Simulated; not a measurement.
# RbVO3, r2SCAN +U with spin-orbit coupling: a self-consistent calculation at fixed positions

Program: an electronic-structure code (development build), plane waves with its own PAW datasets. The cell is a known structure type with other elements put in, at an estimated volume. It was generated, and needn't be a real material.

## Input

Lengths are in Å, energies in eV and positions fractional. Keys for the starting density, mixing and convergence are left out.

```yaml
crystal:
  lattice:
    - [-3.90698, 0.0, 0.0]
    - [0.0, -2.849492, 2.869871]
    - [0.0, 2.849492, 2.869871]
  atoms:
    - { symbol: Rb, position: [0.0, 0.0, 0.0] }
    - { symbol: V, position: [0.5, 0.5206, 0.5206], spin: 2, spin_axis: [0.0, 0.70458, 0.70962] }
    - { symbol: O, position: [0.0, 0.4644, 0.4644] }
    - { symbol: O, position: [0.5, 0.9632, 0.4906] }
    - { symbol: O, position: [0.5, 0.4906, 0.9632] }
kpoints:
  mp_grid: { grid: [5, 5, 5], shift: [0.0, 0.0, 0.0] }
magnetization:
  noncollinear: true
  spin_orbit: true
scf:
  occupations: { method: fermi_dirac }
hamiltonian:
  pseudopotentials: { kind: paw_fr }
  xc: r2scan
  hubbard:
    projectors: all-electron-ortho-atomic
    sites: [{ species: V, l: d, u_eff: 3.22 }]
basis:
  ecutwfc: 500
```

## Result

- Free energy: -7895.7137 eV per cell, -1579.1427 eV per atom (its zero depends on the PAW datasets)
- Energy extrapolated to zero smearing: -7895.7135 eV per cell
- Valence electrons: 40
- k-points at the start of the run: 65
- Spin: spinor wavefunctions, with every site's spin moment under 0.01 μB

Electrons near each atom are the smooth valence density's integral over a sphere (radii in Å: Rb 1.40, V 1.40, O 0.95). The spheres may overlap, only waves up to 11 Å⁻¹ are summed, and the values aren't ionic charges.

| Atom | Electrons |
|---|---|
| Rb 1 | 7.59 |
| V 2 | 13.03 |
| O 3 | 5.67 |
| O 4 | 5.67 |
| O 5 | 5.67 |

Eigenvalues of the Hubbard occupation matrices (spin and orbital together):

- V 2 3d: 0.28 0.28 0.29 0.29 0.29 0.29 0.35 0.35 0.35 0.35

Long-wave Fourier components of the smooth valence density, as the integral over the cell of the density times exp(-iG·r), in electrons:

| h k l | d, Å | Re | Im |
|---|---|---|---|
| 0 0 1 | 4.044 | -8.95 | 1.03 |
| 0 1 0 | 4.044 | -8.95 | 1.03 |
| 1 0 0 | 3.907 | -8.89 | 0.00 |
| 0 1 1 | 2.870 | 7.07 | -2.73 |
| 0 1 -1 | 2.849 | 7.43 | 0.00 |
| 1 0 1 | 2.810 | 7.31 | -2.74 |
| 1 0 -1 | 2.810 | 7.31 | 2.74 |
| 1 1 0 | 2.810 | 7.31 | -2.74 |
| 1 -1 0 | 2.810 | 7.31 | 2.74 |
| 1 1 1 | 2.313 | 6.54 | 5.42 |
| 1 -1 -1 | 2.313 | 6.54 | -5.42 |
| 1 1 -1 | 2.302 | 6.85 | 0.00 |
| 1 -1 1 | 2.302 | 6.85 | 0.00 |
| 0 0 2 | 2.022 | 15.9 | 1.64 |

This state isn't known to be the ground state.
